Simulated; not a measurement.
# Sn2Mn6N2, r2SCAN: a self-consistent calculation at fixed positions

Program: an electronic-structure code (development build), plane waves with its own PAW datasets. The cell is a slab in vacuum. It was generated, and needn't be a real material.

## Input

Lengths are in Å, energies in eV and positions fractional. Keys for the starting density, mixing and convergence are left out.

```yaml
crystal:
  lattice:
    - [5.442992, 0.0, 0.0]
    - [0.083541, 4.098304, 0.0]
    - [0.0, 0.0, 21.46126018]
  atoms:
    - { symbol: Sn, position: [0.136227, 0.042028, 0.40288383] }
    - { symbol: Sn, position: [0.58505, 0.996007, 0.54622815] }
    - { symbol: Mn, position: [0.645436, 0.98119, 0.39606248] }
    - { symbol: Mn, position: [0.130394, 0.943546, 0.53461617] }
    - { symbol: Mn, position: [0.835439, 0.438457, 0.47836758] }
    - { symbol: Mn, position: [0.349539, 0.453367, 0.60393752] }
    - { symbol: Mn, position: [0.388747, 0.469968, 0.47324669] }
    - { symbol: Mn, position: [0.8916, 0.36762, 0.59327101] }
    - { symbol: "N", position: [0.641277, 0.517283, 0.40381057] }
    - { symbol: "N", position: [0.104629, 0.454959, 0.5459424] }
kpoints:
  mp_grid: { grid: [4, 5, 1], shift: [0.0, 0.5, 0.0] }
magnetization:
  spin_polarized: false
scf:
  occupations: { method: fermi_dirac }
  lower_state_search: "off"
hamiltonian:
  pseudopotentials: { kind: paw }
  xc: r2scan
efield:
  axis: 3
  dipole_correction: true
  amplitude: -0.296
basis:
  ecutwfc: 500
```

## Result

- Free energy: -36259.2686 eV per cell, -3625.9269 eV per atom (its zero depends on the PAW datasets)
- Energy extrapolated to zero smearing: -36258.9690 eV per cell
- Valence electrons: 128
- k-points at the start of the run: 11
- Spin: not polarised

Electrons near each atom are the smooth valence density's integral over a sphere (radii in Å: Sn 1.40, Mn 1.40, N 1.02). The spheres may overlap, only waves up to 11 Å⁻¹ are summed, and the values aren't ionic charges.

| Atom | Electrons |
|---|---|
| Sn 1 | 12.24 |
| Sn 2 | 12.52 |
| Mn 3 | 14.48 |
| Mn 4 | 14.79 |
| Mn 5 | 14.89 |
| Mn 6 | 14.73 |
| Mn 7 | 14.69 |
| Mn 8 | 15.53 |
| N 9 | 4.81 |
| N 10 | 5.42 |

Long-wave Fourier components of the smooth valence density, as its integral over the cell times exp(-iG·r), in electrons:

| h k l | d, Å | Re | Im |
|---|---|---|---|
| 0 0 1 | 21.461 | -113 | 1.61 |
| 0 0 2 | 10.731 | 75.5 | -3.76 |
| 0 0 3 | 7.154 | -29.7 | 6.41 |
| 1 0 0 | 5.442 | -1.51 | -0.84 |
| 0 0 4 | 5.365 | -7.55 | -8.78 |
| 1 0 1 | 5.275 | 7.20 | 5.10 |
| 1 0 -1 | 5.275 | -5.74 | -2.93 |
| 1 0 2 | 4.853 | -9.05 | -8.78 |
| 1 0 -2 | 4.853 | 11.4 | 5.28 |
| 1 0 3 | 4.331 | 6.82 | 11.0 |
| 1 0 -3 | 4.331 | -13.0 | -5.74 |
| 0 0 5 | 4.292 | 25.8 | 9.65 |
| 0 1 0 | 4.098 | -7.34 | -16.7 |
| 0 1 1 | 4.026 | 12.3 | 0.26 |

This state isn't known to be the ground state.
